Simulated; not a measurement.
# CaPd2Ge2, r2SCAN: a self-consistent calculation at fixed positions

Program: an electronic-structure code (development build), plane waves with its own PAW datasets. The cell is a known structure type with other elements put in, then strained and with its atoms displaced. It was generated, and needn't be a real material.

## Input

Lengths are in Å, energies in eV and positions fractional. Keys for the starting density, mixing and convergence are left out.

```yaml
crystal:
  lattice:
    - [0.068149, 4.282721, 0.075702]
    - [4.352244, 0.068149, -0.006445]
    - [2.217639, 2.088028, -4.97398]
  atoms:
    - { symbol: Ca, position: [0.01185, 0.994686, 0.998857] }
    - { symbol: Pd, position: [0.757329, 0.239207, 0.494753] }
    - { symbol: Pd, position: [0.234598, 0.761387, 0.497629] }
    - { symbol: Ge, position: [0.375593, 0.39485, 0.238951] }
    - { symbol: Ge, position: [0.61919, 0.634034, 0.754235] }
kpoints:
  mp_grid: { grid: [5, 5, 4], shift: [0.0, 0.0, 0.5] }
magnetization:
  spin_polarized: false
scf:
  occupations: { method: fermi_dirac, width: 0.0256 }
  lower_state_search: "off"
hamiltonian:
  pseudopotentials: { kind: paw }
  xc: r2scan
basis:
  ecutwfc: 500
```

## Result

- Free energy: -24402.5346 eV per cell, -4880.5069 eV per atom (its zero depends on the PAW datasets)
- Energy extrapolated to zero smearing: -24402.5308 eV per cell
- Valence electrons: 74
- k-points at the start of the run: 50
- Spin: not polarised

Electrons near each atom are the smooth valence density's integral over a sphere (radii in Å: Ca 1.40, Pd 1.40, Ge 1.40). The spheres may overlap, only waves up to 11 Å⁻¹ are summed, and the values aren't ionic charges.

| Atom | Electrons |
|---|---|
| Ca 1 | 8.40 |
| Pd 2 | 17.49 |
| Pd 3 | 17.49 |
| Ge 4 | 13.22 |
| Ge 5 | 13.23 |

Long-wave Fourier components of the smooth valence density, as its integral over the cell times exp(-iG·r), in electrons:

| h k l | d, Å | Re | Im |
|---|---|---|---|
| 0 0 1 | 5.006 | -21.7 | -0.65 |
| 0 1 1 | 3.996 | -11.3 | 1.34 |
| 1 0 0 | 3.986 | -7.22 | -0.73 |
| 0 1 0 | 3.985 | -7.40 | 1.70 |
| 1 0 1 | 3.886 | -11.0 | -1.15 |
| 1 1 1 | 3.100 | 1.45 | -2.39 |
| 1 -1 0 | 3.004 | 1.62 | 0.84 |
| 1 0 -1 | 2.678 | 15.2 | -0.47 |
| 1 1 0 | 2.663 | 27.0 | 0.23 |
| 0 1 2 | 2.653 | 18.6 | -0.24 |
| 0 1 -1 | 2.643 | 15.2 | -1.13 |
| 1 1 2 | 2.609 | 26.2 | 1.33 |
| 1 -1 -1 | 2.607 | 25.8 | -0.45 |
| 1 0 2 | 2.588 | 17.4 | 0.47 |

This state isn't known to be the ground state.
